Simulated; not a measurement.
# InLu2CoN, r2SCAN: a self-consistent calculation at fixed positions

Program: an electronic-structure code (development build), plane waves with its own PAW datasets. The cell is a crystal's, with a point defect. It was generated, and needn't be a real material.

## Input

Lengths are in Å, energies in eV and positions fractional. Keys for the starting density, mixing and convergence are left out.

```yaml
crystal:
  lattice:
    - [4.481681, 0.019747, 0.028477]
    - [0.019747, 4.553486, -0.059124]
    - [0.028477, -0.059124, 4.652544]
  atoms:
    - { symbol: In, position: [0.984556, 0.008151, 0.002027] }
    - { symbol: Lu, position: [0.515819, 0.492554, 0.016026] }
    - { symbol: Lu, position: [0.990045, 0.501669, 0.492394] }
    - { symbol: Co, position: [0.504312, 0.987812, 0.480218] }
    - { symbol: "N", position: [0.508321, 0.495735, 0.49] }
kpoints:
  mp_grid: { grid: [4, 4, 4], shift: [0.5, 0.5, 0.5] }
magnetization:
  spin_polarized: false
scf:
  occupations: { method: methfessel_paxton, width: 0.2357 }
  lower_state_search: "off"
hamiltonian:
  pseudopotentials: { kind: paw }
  xc: r2scan
basis:
  ecutwfc: 500
```

## Result

- Free energy: -40618.0256 eV per cell, -8123.6051 eV per atom (its zero depends on the PAW datasets)
- Energy extrapolated to zero smearing: -40618.0261 eV per cell
- Valence electrons: 85
- k-points at the start of the run: 32
- Spin: not polarised

Electrons near each atom are the smooth valence density's integral over a sphere (radii in Å: In 1.40, Lu 1.40, Co 1.39, N 1.02). The spheres may overlap, only waves up to 11 Å⁻¹ are summed, and the values aren't ionic charges.

| Atom | Electrons |
|---|---|
| In 1 | 11.57 |
| Lu 2 | 22.98 |
| Lu 3 | 23.04 |
| Co 4 | 16.25 |
| N 5 | 4.94 |

Long-wave Fourier components of the smooth valence density, as its integral over the cell times exp(-iG·r), in electrons:

| h k l | d, Å | Re | Im |
|---|---|---|---|
| 0 0 1 | 4.651 | -8.98 | -5.37 |
| 0 1 0 | 4.552 | -20.9 | -0.24 |
| 1 0 0 | 4.481 | -8.97 | 4.95 |
| 0 1 -1 | 3.296 | -1.09 | -3.55 |
| 1 0 1 | 3.248 | -10.6 | 3.61 |
| 0 1 1 | 3.212 | -1.11 | -1.17 |
| 1 1 0 | 3.208 | -1.36 | -2.26 |
| 1 0 -1 | 3.207 | -11.2 | -1.82 |
| 1 -1 0 | 3.179 | -1.58 | -1.65 |
| 1 -1 1 | 2.658 | 46.5 | -0.76 |
| 1 1 -1 | 2.652 | 47.0 | 0.60 |
| 1 1 1 | 2.630 | 46.4 | 1.30 |
| 1 -1 -1 | 2.592 | 45.9 | -1.47 |
| 0 0 2 | 2.326 | 47.3 | 1.35 |

This state isn't known to be the ground state.
